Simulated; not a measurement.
# HfTe, r2SCAN: a self-consistent calculation at fixed positions

Program: an electronic-structure code (development build), plane waves with its own PAW datasets. The cell is a known structure type with other elements put in, then strained and with its atoms displaced. It was generated, and needn't be a real material.

## Input

Lengths are in Å, energies in eV and positions fractional. Keys for the starting density, mixing and convergence are left out.

```yaml
crystal:
  lattice:
    - [1.978886, 3.440832, 0.0132]
    - [-2.00393, 3.455292, 0.026954]
    - [-0.014116, 0.023793, 4.034681]
  atoms:
    - { symbol: Hf, position: [0.321892, 0.28441, 0.472553] }
    - { symbol: Te, position: [0.935883, 0.032983, 0.056186] }
kpoints:
  mp_grid: { grid: [5, 5, 5], shift: [0.0, 0.5, 0.5] }
magnetization:
  spin_polarized: false
scf:
  occupations: { method: gaussian, width: 0.0493 }
  lower_state_search: "off"
hamiltonian:
  pseudopotentials: { kind: paw }
  xc: r2scan
basis:
  ecutwfc: 500
```

## Result

- Free energy: -22728.5721 eV per cell, -11364.2860 eV per atom (its zero depends on the PAW datasets)
- Energy extrapolated to zero smearing: -22728.5718 eV per cell
- Valence electrons: 42
- k-points at the start of the run: 63
- Spin: not polarised

Electrons near each atom are the smooth valence density's integral over a sphere (radii in Å: Hf 1.40, Te 1.40). The spheres may overlap, only waves up to 11 Å⁻¹ are summed, and the values aren't ionic charges.

| Atom | Electrons |
|---|---|
| Hf 1 | 23.80 |
| Te 2 | 14.29 |

Long-wave Fourier components of the smooth valence density, as its integral over the cell times exp(-iG·r), in electrons:

| h k l | d, Å | Re | Im |
|---|---|---|---|
| 0 0 1 | 4.034 | -9.13 | -7.59 |
| 0 1 0 | 3.460 | 6.21 | -20.5 |
| 1 1 0 | 3.448 | -4.47 | 13.6 |
| 1 0 0 | 3.438 | 1.39 | -12.7 |
| 0 1 1 | 2.642 | 7.70 | 11.3 |
| 1 1 1 | 2.636 | 22.1 | -8.72 |
| 1 0 -1 | 2.617 | 15.2 | 18.3 |
| 1 0 1 | 2.617 | 12.5 | 15.5 |
| 0 1 -1 | 2.611 | 14.1 | 15.7 |
| 1 1 -1 | 2.606 | 17.4 | -7.34 |
| 0 0 2 | 2.017 | 16.2 | 0.28 |
| 1 2 0 | 1.997 | 15.4 | 7.67 |
| 1 -1 0 | 1.991 | 16.7 | 0.57 |
| 2 1 0 | 1.985 | 15.7 | 8.57 |

This state isn't known to be the ground state.
